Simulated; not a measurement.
# Rb2NaCrF6, PBE +U: a self-consistent calculation at fixed positions

Program: an electronic-structure code (development build), plane waves with its own PAW datasets. The cell is strained, with displaced atoms. It was generated, and needn't be a real material.

## Input

Lengths are in Å, energies in eV and positions fractional. Keys for the starting density, mixing and convergence are left out.

```yaml
crystal:
  lattice:
    - [-0.056549, 4.138228, 4.144872]
    - [4.038328, 0.020155, 4.068169]
    - [4.121905, 4.145101, -0.063422]
  atoms:
    - { symbol: Rb, position: [0.248899, 0.247275, 0.246463] }
    - { symbol: Rb, position: [0.738729, 0.756381, 0.75047] }
    - { symbol: Na, position: [0.504772, 0.502078, 0.493868] }
    - { symbol: Cr, position: [0.005871, 0.004477, 0.996201] }
    - { symbol: F, position: [0.781016, 0.224315, 0.22821] }
    - { symbol: F, position: [0.227204, 0.768226, 0.233512] }
    - { symbol: F, position: [0.242065, 0.769357, 0.773256] }
    - { symbol: F, position: [0.759957, 0.227955, 0.766616] }
    - { symbol: F, position: [0.220081, 0.23978, 0.76055] }
    - { symbol: F, position: [0.774274, 0.755798, 0.246237] }
kpoints:
  mp_grid: { grid: [4, 4, 4], shift: [0.0, 0.5, 0.0] }
magnetization:
  spin_polarized: true
scf:
  occupations: { method: fermi_dirac, width: 0.0152 }
hamiltonian:
  pseudopotentials: { kind: paw }
  xc: pbe
  hubbard:
    projectors: all-electron-ortho-atomic
    sites: [{ species: Cr, l: d, u_eff: 5.23 }]
basis:
  ecutwfc: 420
```

## Result

- Free energy: -16257.6109 eV per cell, -1625.7611 eV per atom (its zero depends on the PAW datasets)
- Energy extrapolated to zero smearing: -16257.6109 eV per cell
- Valence electrons: 83
- k-points at the start of the run: 32
- Spin: collinear
- Total spin moment of the cell: about 3.0 μB

Electrons near each atom are the smooth valence density's integral over a sphere (radii in Å: Rb 1.40, Na 1.40, Cr 1.40, F 0.96). The spheres may overlap, only waves up to 11 Å⁻¹ are summed, and the values aren't ionic charges. The spin moments are the program's own, from other spheres that don't overlap.

| Atom | Electrons | Spin moment, μB |
|---|---|---|
| Rb 1 | 7.49 | 0.00 |
| Rb 2 | 7.50 | 0.00 |
| Na 3 | 8.58 | 0.00 |
| Cr 4 | 14.38 | 2.36 |
| F 5 | 6.77 | 0.01 |
| F 6 | 6.76 | 0.00 |
| F 7 | 6.76 | 0.01 |
| F 8 | 6.74 | 0.00 |
| F 9 | 6.76 | 0.01 |
| F 10 | 6.74 | 0.00 |

Eigenvalues of the Hubbard occupation matrices (spin up; spin down):

- Cr 4 3d: 0.25 0.26 0.98 0.98 0.98; 0.08 0.08 0.08 0.19 0.20

Long-wave Fourier components of the smooth valence density, as the integral over the cell of the density times exp(-iG·r), in electrons:

| h k l | d, Å | Re | Im |
|---|---|---|---|
| 0 0 1 | 4.823 | 7.60 | -0.05 |
| 1 0 0 | 4.812 | 8.37 | -0.19 |
| 1 1 1 | 4.725 | 8.87 | -0.43 |
| 0 1 0 | 4.694 | 8.06 | -0.14 |
| 1 1 0 | 4.136 | 19.4 | -1.73 |
| 1 0 1 | 4.131 | 19.3 | -2.14 |
| 0 1 1 | 4.106 | 19.7 | 0.03 |
| 1 0 -1 | 2.965 | 13.6 | -0.02 |
| 2 1 1 | 2.928 | 13.5 | -3.02 |
| 1 1 2 | 2.922 | 13.4 | 0.41 |
| 0 1 -1 | 2.918 | 13.1 | -1.23 |
| 1 -1 0 | 2.903 | 13.3 | 0.92 |
| 1 2 1 | 2.866 | 13.2 | 0.28 |
| 2 1 0 | 2.517 | 0.20 | -0.62 |

This state isn't known to be the ground state.
